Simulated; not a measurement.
# NaF2O, a composed functional: a self-consistent calculation at fixed positions

Program: an electronic-structure code (development build), plane waves with its own PAW datasets. The system is an isolated atom, molecule or cluster in a periodic box.

## Input

Lengths are in Å, energies in eV and positions fractional. Keys for the starting density, mixing and convergence are left out.

```yaml
crystal:
  lattice:
    - [10.260373, 0.0, 0.0]
    - [0.0, 9.839137, 0.0]
    - [0.0, 0.0, 11.063132]
  atoms:
    - { symbol: Na, position: [0.479157419, 0.522068174, 0.493519906] }
    - { symbol: F, position: [0.634450956, 0.381199038, 0.480357811] }
    - { symbol: F, position: [0.438061236, 0.618800962, 0.66097581] }
    - { symbol: O, position: [0.365549044, 0.56812663, 0.33902419] }
kpoints:
  mp_grid: { grid: [1, 1, 1], shift: [0.0, 0.0, 0.0] }
magnetization:
  spin_polarized: false
scf:
  occupations: { method: fermi_dirac }
  lower_state_search: "off"
hamiltonian:
  pseudopotentials: { kind: paw }
  xc: { exchange: r2scan, correlation: pbesol }
basis:
  ecutwfc: 500
```

## Result

- Free energy: -3671.9389 eV per cell, -917.9847 eV per atom (its zero depends on the PAW datasets)
- Energy extrapolated to zero smearing: -3671.5856 eV per cell
- Valence electrons: 29
- k-points at the start of the run: 1
- Spin: not polarised

Electrons near each atom are the smooth valence density's integral over a sphere (radii in Å: Na 1.40, F 0.96, O 0.95). The spheres may overlap, only waves up to 11 Å⁻¹ are summed, and the values aren't ionic charges.

| Atom | Electrons |
|---|---|
| Na 1 | 8.47 |
| F 2 | 6.49 |
| F 3 | 6.48 |
| O 4 | 5.13 |

Long-wave Fourier components of the smooth valence density, as its integral over the cell times exp(-iG·r), in electrons:

| h k l | d, Å | Re | Im |
|---|---|---|---|
| 0 0 1 | 11.063 | -22.2 | -0.20 |
| 1 0 0 | 10.260 | -23.3 | -2.87 |
| 0 1 0 | 9.839 | -23.8 | 3.57 |
| 1 0 1 | 7.523 | 17.1 | -1.75 |
| 1 0 -1 | 7.523 | 18.7 | 0.88 |
| 0 1 1 | 7.352 | 15.9 | 0.87 |
| 0 1 -1 | 7.352 | 20.9 | -1.25 |
| 1 1 0 | 7.102 | 26.5 | -0.84 |
| 1 -1 0 | 7.102 | 12.1 | 6.93 |
| 1 1 1 | 5.976 | -16.7 | 0.68 |
| 1 1 -1 | 5.976 | -24.4 | 0.88 |
| 1 -1 1 | 5.976 | -11.2 | -0.71 |
| 1 -1 -1 | 5.976 | -8.33 | -2.19 |
| 0 0 2 | 5.532 | 8.88 | 1.18 |

This state isn't known to be the ground state.
